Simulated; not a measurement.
# PdRb2Br6, r2SCAN: a self-consistent calculation at fixed positions

Program: an electronic-structure code (development build), plane waves with its own PAW datasets. The cell is strained, with displaced atoms. It was generated, and needn't be a real material.

## Input

Lengths are in Å, energies in eV and positions fractional. Keys for the starting density, mixing and convergence are left out.

```yaml
crystal:
  lattice:
    - [0.028927, 5.006143, 5.038407]
    - [5.047201, -0.04824, 5.115575]
    - [4.998394, 5.034504, 0.000566]
  atoms:
    - { symbol: Pd, position: [0.007888, 0.977376, 0.028541] }
    - { symbol: Rb, position: [0.248755, 0.284618, 0.234033] }
    - { symbol: Rb, position: [0.74557, 0.768912, 0.745621] }
    - { symbol: Br, position: [0.754653, 0.259671, 0.240365] }
    - { symbol: Br, position: [0.245683, 0.777773, 0.234535] }
    - { symbol: Br, position: [0.225414, 0.741168, 0.781975] }
    - { symbol: Br, position: [0.742324, 0.265543, 0.73786] }
    - { symbol: Br, position: [0.269335, 0.230955, 0.754579] }
    - { symbol: Br, position: [0.781511, 0.728973, 0.241442] }
kpoints:
  mp_grid: { grid: [3, 3, 3], shift: [0.5, 0.0, 0.0] }
magnetization:
  spin_polarized: false
scf:
  occupations: { method: gaussian, width: 0.1314 }
  lower_state_search: "off"
hamiltonian:
  pseudopotentials: { kind: paw }
  xc: r2scan
basis:
  ecutwfc: 500
```

## Result

- Free energy: -30308.1201 eV per cell, -3367.5689 eV per atom (its zero depends on the PAW datasets)
- Energy extrapolated to zero smearing: -30308.1200 eV per cell
- Valence electrons: 78
- k-points at the start of the run: 14
- Spin: not polarised

Electrons near each atom are the smooth valence density's integral over a sphere (radii in Å: Pd 1.40, Rb 1.40, Br 1.40). The spheres may overlap, only waves up to 11 Å⁻¹ are summed, and the values aren't ionic charges.

| Atom | Electrons |
|---|---|
| Pd 1 | 17.43 |
| Rb 2 | 7.47 |
| Rb 3 | 7.46 |
| Br 4 | 6.09 |
| Br 5 | 6.24 |
| Br 6 | 6.12 |
| Br 7 | 6.03 |
| Br 8 | 6.05 |
| Br 9 | 6.12 |

Long-wave Fourier components of the smooth valence density, as its integral over the cell times exp(-iG·r), in electrons:

| h k l | d, Å | Re | Im |
|---|---|---|---|
| 0 1 0 | 5.890 | 14.6 | 2.15 |
| 1 1 1 | 5.816 | 15.3 | -1.34 |
| 0 0 1 | 5.814 | 18.0 | -2.75 |
| 1 0 0 | 5.771 | 16.9 | -0.74 |
| 1 1 0 | 5.076 | 12.1 | 3.32 |
| 1 0 1 | 5.044 | 11.8 | -7.38 |
| 0 1 1 | 5.008 | 12.1 | 2.44 |
| 0 1 -1 | 3.605 | 14.5 | 3.12 |
| 1 2 1 | 3.593 | 15.0 | -3.61 |
| 1 -1 0 | 3.561 | 14.7 | -4.48 |
| 2 1 1 | 3.551 | 15.2 | -0.92 |
| 1 1 2 | 3.547 | 14.9 | -3.67 |
| 1 0 -1 | 3.538 | 15.5 | 1.17 |
| 1 2 0 | 3.082 | 11.5 | 2.18 |

This state isn't known to be the ground state.
